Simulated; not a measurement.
# O4Sr2Re, PBE with spin-orbit coupling: a self-consistent calculation at fixed positions

Program: an electronic-structure code (development build), plane waves with its own PAW datasets. The cell is a known structure type with other elements put in, at an estimated volume. It was generated, and needn't be a real material.

## Input

Lengths are in Å, energies in eV and positions fractional. Keys for the starting density, mixing and convergence are left out.

```yaml
crystal:
  lattice:
    - [0.0, 3.852207, 0.0]
    - [3.852207, 0.0, 0.0]
    - [1.926104, 1.926104, -6.317087]
  atoms:
    - { symbol: O, position: [0.0, 0.5, 0.0] }
    - { symbol: O, position: [0.5, 0.0, 0.0] }
    - { symbol: Sr, position: [0.3538, 0.3538, 0.2924] }
    - { symbol: Sr, position: [0.6462, 0.6462, 0.7076] }
    - { symbol: Re, position: [0.0, 0.0, 0.0], spin: 2, spin_axis: [0.0, 1.0, 0.0] }
    - { symbol: O, position: [0.1625, 0.1625, 0.675] }
    - { symbol: O, position: [0.8375, 0.8375, 0.325] }
kpoints:
  mp_grid: { grid: [5, 5, 3], shift: [0.0, 0.0, 0.0] }
magnetization:
  noncollinear: true
  spin_orbit: true
scf:
  occupations: { method: fermi_dirac }
hamiltonian:
  pseudopotentials: { kind: paw_fr }
  xc: pbe
basis:
  ecutwfc: 420
```

## Result

- Free energy: -20260.1443 eV per cell, -2894.3063 eV per atom (its zero depends on the PAW datasets)
- Energy extrapolated to zero smearing: -20260.1136 eV per cell
- Valence electrons: 59
- k-points at the start of the run: 38
- Spin: spinor wavefunctions, with every site's spin moment under 0.01 μB

Electrons near each atom are the smooth valence density's integral over a sphere (radii in Å: O 0.95, Sr 1.40, Re 1.40). The spheres may overlap, only waves up to 11 Å⁻¹ are summed, and the values aren't ionic charges.

| Atom | Electrons |
|---|---|
| O 1 | 5.86 |
| O 2 | 5.86 |
| Sr 3 | 8.13 |
| Sr 4 | 8.13 |
| Re 5 | 14.62 |
| O 6 | 5.68 |
| O 7 | 5.68 |

Long-wave Fourier components of the smooth valence density, as its integral over the cell times exp(-iG·r), in electrons:

| h k l | d, Å | Re | Im |
|---|---|---|---|
| 0 0 1 | 6.317 | 14.6 | 0.00 |
| 0 1 0 | 3.685 | 8.05 | 0.00 |
| 0 1 1 | 3.685 | 8.05 | 0.00 |
| 1 0 0 | 3.685 | 8.05 | 0.00 |
| 1 0 1 | 3.685 | 8.05 | 0.00 |
| 0 0 2 | 3.159 | 3.68 | 0.00 |
| 0 1 2 | 2.842 | 6.99 | 0.00 |
| 0 1 -1 | 2.842 | 6.99 | 0.00 |
| 1 0 2 | 2.842 | 6.99 | 0.00 |
| 1 0 -1 | 2.842 | 6.99 | 0.00 |
| 1 1 1 | 2.724 | 15.7 | 0.00 |
| 1 -1 0 | 2.724 | 15.7 | 0.00 |
| 1 1 2 | 2.501 | -6.78 | 0.00 |
| 1 1 0 | 2.501 | -6.78 | 0.00 |

This state isn't known to be the ground state.
